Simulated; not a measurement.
# Sn3Rh3Nd3, PBE: a self-consistent calculation at fixed positions

Program: an electronic-structure code (development build), plane waves with its own PAW datasets. The cell is a known structure type with other elements put in, then strained and with its atoms displaced. It was generated, and needn't be a real material.

## Input

Lengths are in Å, energies in eV and positions fractional. Keys for the starting density, mixing and convergence are left out.

```yaml
crystal:
  lattice:
    - [3.835469, 6.64753, 0.002717]
    - [-3.829884, 6.644306, -0.005534]
    - [0.004124, -0.000813, 3.838872]
  atoms:
    - { symbol: Sn, position: [0.729018, 0.279085, 0.491941] }
    - { symbol: Sn, position: [0.271644, 0.995552, 0.482148] }
    - { symbol: Sn, position: [0.997892, 0.753433, 0.469082] }
    - { symbol: Rh, position: [0.003091, 0.985173, 0.974807], spin: 1.0 }
    - { symbol: Nd, position: [0.386485, 0.598754, 0.991815], spin: 3.0 }
    - { symbol: Nd, position: [0.59008, 0.004421, 0.961423], spin: 3.0 }
    - { symbol: Nd, position: [0.993379, 0.422084, 0.981009], spin: 3.0 }
    - { symbol: Rh, position: [0.329257, 0.328128, 0.485694], spin: 1.0 }
    - { symbol: Rh, position: [0.670083, 0.689756, 0.466811], spin: 1.0 }
kpoints:
  mp_grid: { grid: [3, 3, 5], shift: [0.0, 0.5, 0.5] }
magnetization:
  spin_polarized: true
scf:
  occupations: { method: fermi_dirac }
hamiltonian:
  pseudopotentials: { kind: paw }
  xc: pbe
basis:
  ecutwfc: 420
```

## Result

- Free energy: -59281.1598 eV per cell, -6586.7955 eV per atom (its zero depends on the PAW datasets)
- Energy extrapolated to zero smearing: -59280.9582 eV per cell
- Valence electrons: 135
- k-points at the start of the run: 23
- Spin: collinear
- Total spin moment of the cell: about 9.6 μB

Electrons near each atom are the smooth valence density's integral over a sphere (radii in Å: Sn 1.40, Rh 1.40, Nd 1.40). The spheres may overlap, only waves up to 11 Å⁻¹ are summed, and the values aren't ionic charges. The spin moments are the program's own, from other spheres that don't overlap.

| Atom | Electrons | Spin moment, μB |
|---|---|---|
| Sn 1 | 12.32 | 0.00 |
| Sn 2 | 12.38 | 0.00 |
| Sn 3 | 12.48 | -0.01 |
| Rh 4 | 16.35 | -0.02 |
| Nd 5 | 11.64 | 3.15 |
| Nd 6 | 11.68 | 3.08 |
| Nd 7 | 11.62 | 3.14 |
| Rh 8 | 16.30 | -0.13 |
| Rh 9 | 16.31 | -0.13 |

Long-wave Fourier components of the smooth valence density, as its integral over the cell times exp(-iG·r), in electrons:

| h k l | d, Å | Re | Im |
|---|---|---|---|
| 1 1 0 | 6.646 | -0.03 | 3.29 |
| 1 0 0 | 6.643 | 2.59 | -1.05 |
| 0 1 0 | 6.638 | 4.55 | 3.70 |
| 0 0 1 | 3.839 | -16.5 | -1.77 |
| 2 1 0 | 3.837 | 18.0 | 2.69 |
| 1 2 0 | 3.834 | 14.7 | -3.09 |
| 1 -1 0 | 3.833 | 14.5 | -6.10 |
| 0 1 -1 | 3.326 | 5.80 | -1.84 |
| 1 0 1 | 3.326 | 11.9 | 0.21 |
| 1 1 -1 | 3.325 | 13.3 | -0.30 |
| 1 1 1 | 3.324 | 11.3 | 3.18 |
| 2 2 0 | 3.323 | 9.68 | 4.60 |
| 1 0 -1 | 3.321 | 11.9 | -1.94 |
| 2 0 0 | 3.321 | 2.39 | 1.02 |

This state isn't known to be the ground state. An open f shell has many self-consistent states, and a run often ends in a higher one.
